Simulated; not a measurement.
# SeMg, r2SCAN: a self-consistent calculation at fixed positions

Program: an electronic-structure code (development build), plane waves with its own PAW datasets. The cell is a known structure type with other elements put in, at an estimated volume. It was generated, and needn't be a real material.

## Input

Lengths are in Å, energies in eV and positions fractional. Keys for the starting density, mixing and convergence are left out.

```yaml
crystal:
  lattice:
    - [0.0, 2.740137, 2.740137]
    - [2.740137, 0.0, 2.740137]
    - [2.740137, 2.740137, 0.0]
  atoms:
    - { symbol: Se, position: [0.5, 0.5, 0.5] }
    - { symbol: Mg, position: [0.0, 0.0, 0.0] }
kpoints:
  mp_grid: { grid: [6, 6, 6], shift: [0.0, 0.0, 0.0] }
magnetization:
  spin_polarized: false
scf:
  occupations: { method: fermi_dirac }
  lower_state_search: "off"
hamiltonian:
  pseudopotentials: { kind: paw }
  xc: r2scan
basis:
  ecutwfc: 500
```

## Result

- Free energy: -7407.4522 eV per cell, -3703.7261 eV per atom (its zero depends on the PAW datasets)
- Energy extrapolated to zero smearing: -7407.4522 eV per cell
- Valence electrons: 26
- k-points at the start of the run: 16
- Spin: not polarised

Electrons near each atom are the smooth valence density's integral over a sphere (radii in Å: Se 1.40, Mg 1.40). The spheres may overlap, only waves up to 11 Å⁻¹ are summed, and the values aren't ionic charges.

| Atom | Electrons |
|---|---|
| Se 1 | 15.24 |
| Mg 2 | 8.83 |

Long-wave Fourier components of the smooth valence density, as its integral over the cell times exp(-iG·r), in electrons:

| h k l | d, Å | Re | Im |
|---|---|---|---|
| 1 1 1 | 3.164 | -4.16 | 0.00 |
| 0 1 0 | 3.164 | -4.16 | 0.00 |
| 1 0 0 | 3.164 | -4.16 | 0.00 |
| 0 0 1 | 3.164 | -4.16 | 0.00 |
| 0 1 1 | 2.740 | 17.0 | 0.00 |
| 1 0 1 | 2.740 | 17.0 | 0.00 |
| 1 1 0 | 2.740 | 17.0 | 0.00 |
| 1 2 1 | 1.938 | 13.1 | 0.00 |
| 2 1 1 | 1.938 | 13.1 | 0.00 |
| 0 1 -1 | 1.938 | 13.1 | 0.00 |
| 1 0 -1 | 1.938 | 13.1 | 0.00 |
| 1 1 2 | 1.938 | 13.1 | 0.00 |
| 1 -1 0 | 1.938 | 13.1 | 0.00 |
| 0 2 1 | 1.652 | -1.22 | 0.00 |

This state isn't known to be the ground state.
